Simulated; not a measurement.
# Ba2BiLiO6, B3LYP: a self-consistent calculation at fixed positions

Program: an electronic-structure code (development build), plane waves with its own PAW datasets. The cell is a known structure type with other elements put in, at an estimated volume. It was generated, and needn't be a real material.

## Input

Lengths are in Å, energies in eV and positions fractional. Keys for the starting density, mixing and convergence are left out.

```yaml
crystal:
  lattice:
    - [2.919224, 1.685413, 4.749192]
    - [-2.919224, 1.685413, 4.749192]
    - [0.0, -3.370827, 4.749192]
  atoms:
    - { symbol: Ba, position: [0.2511, 0.2511, 0.2511] }
    - { symbol: Ba, position: [0.7489, 0.7489, 0.7489] }
    - { symbol: Bi, position: [0.0, 0.0, 0.0] }
    - { symbol: Li, position: [0.5, 0.5, 0.5] }
    - { symbol: O, position: [0.76354, 0.69998, 0.26791] }
    - { symbol: O, position: [0.26791, 0.76354, 0.69998] }
    - { symbol: O, position: [0.69998, 0.26791, 0.76354] }
    - { symbol: O, position: [0.23646, 0.30002, 0.73209] }
    - { symbol: O, position: [0.73209, 0.23646, 0.30002] }
    - { symbol: O, position: [0.30002, 0.73209, 0.23646] }
kpoints:
  mp_grid: { grid: [2, 2, 2], shift: [0, 0, 0] }
magnetization:
  spin_polarized: false
scf:
  occupations: { method: gaussian, width: 0.0123 }
hamiltonian:
  pseudopotentials: { kind: paw }
  xc: b3lyp
basis:
  ecutwfc: 420
```

## Result

The hybrid ran on the mesh above. Its free energy and density were then corrected to a 4×4×4 mesh, by adding the change that a BLYP run showed between the two meshes.

- Free energy: -27962.9304 eV per cell, -2796.2930 eV per atom (its zero depends on the PAW datasets)
- Valence electrons: 74
- k-points at the start of the run: 4
- Spin: not polarised

Electrons near each atom are the smooth valence density's integral over a sphere (radii in Å: Ba 1.40, Bi 1.40, Li 1.40, O 0.95). The spheres may overlap, only waves up to 11 Å⁻¹ are summed, and the values aren't ionic charges.

| Atom | Electrons |
|---|---|
| Ba 1 | 7.38 |
| Ba 2 | 7.38 |
| Bi 3 | 12.85 |
| Li 4 | 4.47 |
| O 5 | 5.55 |
| O 6 | 5.55 |
| O 7 | 5.55 |
| O 8 | 5.55 |
| O 9 | 5.55 |
| O 10 | 5.55 |

Long-wave Fourier components of the smooth valence density, as its integral over the cell times exp(-iG·r), in electrons:

| h k l | d, Å | Re | Im |
|---|---|---|---|
| 0 0 1 | 4.765 | 4.89 | 0.00 |
| 0 1 0 | 4.765 | 4.89 | 0.00 |
| 1 0 0 | 4.765 | 4.89 | 0.00 |
| 1 1 1 | 4.749 | 5.07 | 0.00 |
| 1 0 1 | 4.123 | 11.8 | 0.00 |
| 0 1 1 | 4.123 | 11.8 | 0.00 |
| 1 1 0 | 4.123 | 11.8 | 0.00 |
| 0 1 -1 | 2.919 | 7.21 | 0.00 |
| 1 -1 0 | 2.919 | 7.21 | 0.00 |
| 1 0 -1 | 2.919 | 7.21 | 0.00 |
| 2 1 1 | 2.912 | 7.79 | 0.00 |
| 1 1 2 | 2.912 | 7.79 | 0.00 |
| 1 2 1 | 2.912 | 7.79 | 0.00 |
| 1 -1 1 | 2.489 | 5.56 | 0.00 |

This state isn't known to be the ground state.
